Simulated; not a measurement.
# S3Na6Au2, PBE: a self-consistent calculation at fixed positions

Program: an electronic-structure code (development build), plane waves with its own PAW datasets. The cell is a crystal's, with a point defect. It was generated, and needn't be a real material.

## Input

Lengths are in Å, energies in eV and positions fractional. Keys for the starting density, mixing and convergence are left out.

```yaml
crystal:
  lattice:
    - [3.674657, 2.268595, 5.37612]
    - [-3.749957, 2.130809, 5.482324]
    - [-0.156976, -4.392799, 5.426607]
  atoms:
    - { symbol: S, position: [0.371354, 0.39141, 0.357615] }
    - { symbol: S, position: [0.866767, 0.883778, 0.836182] }
    - { symbol: S, position: [0.620763, 0.63415, 0.646047] }
    - { symbol: Na, position: [0.98829, 0.532629, 0.245845] }
    - { symbol: Na, position: [0.257436, 0.956691, 0.533848] }
    - { symbol: Na, position: [0.529989, 0.239429, 0.963304] }
    - { symbol: Na, position: [0.027863, 0.476165, 0.75994] }
    - { symbol: Na, position: [0.73976, 0.040554, 0.471108] }
    - { symbol: Na, position: [0.472313, 0.7653, 0.020186] }
    - { symbol: Au, position: [0.992319, 0.999468, 0.998316] }
    - { symbol: Au, position: [0.479075, 0.50036, 0.513562] }
kpoints:
  mp_grid: { grid: [3, 3, 3], shift: [0.0, 0.5, 0.0] }
magnetization:
  spin_polarized: false
scf:
  occupations: { method: fermi_dirac }
  lower_state_search: "off"
hamiltonian:
  pseudopotentials: { kind: paw }
  xc: pbe
basis:
  ecutwfc: 420
```

## Result

- Free energy: -37929.7374 eV per cell, -3448.1579 eV per atom (its zero depends on the PAW datasets)
- Energy extrapolated to zero smearing: -37929.7368 eV per cell
- Valence electrons: 110
- k-points at the start of the run: 14
- Spin: not polarised

Electrons near each atom are the smooth valence density's integral over a sphere (radii in Å: S 1.32, Na 1.40, Au 1.40). The spheres may overlap, only waves up to 11 Å⁻¹ are summed, and the values aren't ionic charges.

| Atom | Electrons |
|---|---|
| S 1 | 5.79 |
| S 2 | 5.54 |
| S 3 | 5.51 |
| Na 4 | 8.26 |
| Na 5 | 8.30 |
| Na 6 | 8.29 |
| Na 7 | 8.29 |
| Na 8 | 8.33 |
| Na 9 | 8.30 |
| Au 10 | 17.96 |
| Au 11 | 18.38 |

Long-wave Fourier components of the smooth valence density, as its integral over the cell times exp(-iG·r), in electrons:

| h k l | d, Å | Re | Im |
|---|---|---|---|
| 0 0 1 | 6.104 | -2.68 | 7.11 |
| 1 0 0 | 6.040 | -4.26 | 1.48 |
| 0 1 0 | 5.980 | -2.32 | 4.59 |
| 1 1 1 | 5.427 | 2.17 | 1.98 |
| 0 1 1 | 5.174 | 20.6 | 3.56 |
| 1 1 0 | 5.125 | 21.3 | 8.69 |
| 1 0 1 | 4.954 | 20.0 | 5.00 |
| 1 0 -1 | 3.842 | 22.1 | 3.93 |
| 0 1 -1 | 3.720 | 20.6 | -0.70 |
| 1 -1 0 | 3.709 | 16.2 | 3.88 |
| 1 2 1 | 3.469 | 23.5 | 2.10 |
| 1 1 2 | 3.460 | 24.3 | -2.75 |
| 2 1 1 | 3.422 | 26.8 | 3.22 |
| 1 -1 -1 | 3.235 | -2.22 | -4.76 |

This state isn't known to be the ground state.
